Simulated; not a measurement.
# Ag5Ba2LaS6, PBEsol: a self-consistent calculation at fixed positions

Program: an electronic-structure code (development build), plane waves with its own PAW datasets. The cell is strained, with displaced atoms. It was generated, and needn't be a real material.

## Input

Lengths are in Å, energies in eV and positions fractional. Keys for the starting density, mixing and convergence are left out.

```yaml
crystal:
  lattice:
    - [0.039653, 4.345669, -0.043659]
    - [7.116909, -2.107626, -0.081152]
    - [1.130325, 0.124169, -11.181431]
  atoms:
    - { symbol: Ag, position: [0.015066, 0.04581, 0.744578] }
    - { symbol: Ag, position: [0.980848, 0.955288, 0.250547] }
    - { symbol: Ag, position: [0.006574, 0.002543, 0.006843] }
    - { symbol: Ba, position: [0.247581, 0.500356, 0.291143] }
    - { symbol: Ba, position: [0.735995, 0.489178, 0.712303] }
    - { symbol: La, position: [0.494478, 0.998076, 0.490179] }
    - { symbol: S, position: [0.165516, 0.31812, 0.903043] }
    - { symbol: S, position: [0.82996, 0.68762, 0.09972] }
    - { symbol: S, position: [0.11869, 0.255427, 0.561063] }
    - { symbol: S, position: [0.870236, 0.731081, 0.44444] }
    - { symbol: Ag, position: [0.352502, 0.716169, 0.967816] }
    - { symbol: Ag, position: [0.651529, 0.301718, 0.03684] }
    - { symbol: S, position: [0.40673, 0.81428, 0.746264] }
    - { symbol: S, position: [0.587575, 0.165063, 0.241101] }
kpoints:
  mp_grid: { grid: [4, 3, 2], shift: [0.5, 0.0, 0.5] }
magnetization:
  spin_polarized: false
scf:
  occupations: { method: fermi_dirac, width: 0.047 }
  lower_state_search: "off"
hamiltonian:
  pseudopotentials: { kind: paw }
  xc: pbesol
basis:
  ecutwfc: 420
```

## Result

- Free energy: -60821.7945 eV per cell, -4344.4139 eV per atom (its zero depends on the PAW datasets)
- Energy extrapolated to zero smearing: -60821.7945 eV per cell
- Valence electrons: 162
- k-points at the start of the run: 12
- Spin: not polarised

Electrons near each atom are the smooth valence density's integral over a sphere (radii in Å: Ag 1.40, Ba 1.40, La 1.40, S 1.32). The spheres may overlap, only waves up to 11 Å⁻¹ are summed, and the values aren't ionic charges.

| Atom | Electrons |
|---|---|
| Ag 1 | 18.03 |
| Ag 2 | 18.07 |
| Ag 3 | 18.15 |
| Ba 4 | 7.32 |
| Ba 5 | 7.33 |
| La 6 | 8.12 |
| S 7 | 5.30 |
| S 8 | 5.34 |
| S 9 | 5.34 |
| S 10 | 5.30 |
| Ag 11 | 17.99 |
| Ag 12 | 18.05 |
| S 13 | 5.27 |
| S 14 | 5.34 |

Long-wave Fourier components of the smooth valence density, as the integral over the cell of the density times exp(-iG·r), in electrons:

| h k l | d, Å | Re | Im |
|---|---|---|---|
| 0 0 1 | 11.162 | 37.9 | -1.74 |
| 0 1 0 | 7.090 | 34.6 | 0.09 |
| 0 1 1 | 6.322 | 3.49 | -1.19 |
| 0 1 -1 | 5.696 | -2.21 | 1.37 |
| 0 0 2 | 5.581 | 9.81 | -3.19 |
| 0 1 2 | 4.652 | -22.2 | -0.54 |
| 1 0 0 | 4.173 | 23.8 | -0.13 |
| 0 1 -2 | 4.160 | 0.63 | 2.14 |
| 1 -1 0 | 4.135 | 23.1 | -0.41 |
| 1 0 1 | 3.978 | 9.14 | -0.50 |
| 1 -1 -1 | 3.896 | 10.7 | -1.04 |
| 1 -1 1 | 3.860 | -8.93 | -1.09 |
| 1 0 -1 | 3.842 | -7.52 | 0.16 |
| 0 0 3 | 3.721 | 34.2 | -3.83 |

This state isn't known to be the ground state.
